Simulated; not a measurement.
# Pt2O2S2La2, PBEsol: a self-consistent calculation at fixed positions

Program: an electronic-structure code (development build), plane waves with its own PAW datasets. The cell is a known structure type with other elements put in, at an estimated volume, with no exact symmetry. It was generated, and needn't be a real material.

## Input

Lengths are in Å, energies in eV and positions fractional. Keys for the starting density, mixing and convergence are left out.

```yaml
crystal:
  lattice:
    - [3.86814736, -0.00038716, 0.00517866]
    - [-0.00038716, 3.91961905, -0.02561702]
    - [0.01155741, -0.05717316, 8.35570164]
  atoms:
    - { symbol: Pt, position: [0.748032, 0.245261, 0.501658] }
    - { symbol: Pt, position: [0.230333, 0.761237, 0.501146] }
    - { symbol: O, position: [0.754336, 0.244084, 0.003562] }
    - { symbol: O, position: [0.250122, 0.753548, 0.001613] }
    - { symbol: S, position: [0.249885, 0.2455, 0.692928] }
    - { symbol: S, position: [0.743466, 0.741648, 0.308068] }
    - { symbol: La, position: [0.257146, 0.251896, 0.130405] }
    - { symbol: La, position: [0.755314, 0.747327, 0.864776] }
kpoints:
  mp_grid: { grid: [5, 5, 2], shift: [0.0, 0.0, 0.0] }
magnetization:
  spin_polarized: false
scf:
  occupations: { method: tetrahedron }
  lower_state_search: "off"
hamiltonian:
  pseudopotentials: { kind: paw }
  xc: pbesol
basis:
  ecutwfc: 420
```

## Result

- Free energy: -39990.3530 eV per cell, -4998.7941 eV per atom (its zero depends on the PAW datasets)
- Valence electrons: 82
- k-points at the start of the run: 26
- Spin: not polarised

Electrons near each atom are the smooth valence density's integral over a sphere (radii in Å: Pt 1.40, O 0.95, S 1.32, La 1.40). The spheres may overlap, only waves up to 11 Å⁻¹ are summed, and the values aren't ionic charges.

| Atom | Electrons |
|---|---|
| Pt 1 | 17.09 |
| Pt 2 | 17.09 |
| O 3 | 5.82 |
| O 4 | 5.82 |
| S 5 | 5.48 |
| S 6 | 5.45 |
| La 7 | 8.60 |
| La 8 | 8.52 |

Long-wave Fourier components of the smooth valence density, as its integral over the cell times exp(-iG·r), in electrons:

| h k l | d, Å | Re | Im |
|---|---|---|---|
| 0 0 1 | 8.355 | -13.0 | 0.30 |
| 0 0 2 | 4.178 | 30.7 | -0.84 |
| 0 1 0 | 3.919 | 1.38 | -0.04 |
| 1 0 0 | 3.868 | 1.39 | 0.09 |
| 0 1 -1 | 3.567 | 0.62 | -0.35 |
| 0 1 1 | 3.530 | -2.65 | 0.12 |
| 1 0 1 | 3.514 | -2.80 | 0.20 |
| 1 0 -1 | 3.507 | 0.31 | -0.68 |
| 0 1 -2 | 2.878 | 12.2 | -0.07 |
| 1 0 2 | 2.842 | -8.84 | 0.06 |
| 0 1 2 | 2.839 | -9.15 | -0.36 |
| 1 0 -2 | 2.834 | 11.4 | -0.32 |
| 0 0 3 | 2.785 | -13.3 | -0.19 |
| 1 -1 0 | 2.753 | -16.9 | -1.96 |

This state isn't known to be the ground state.
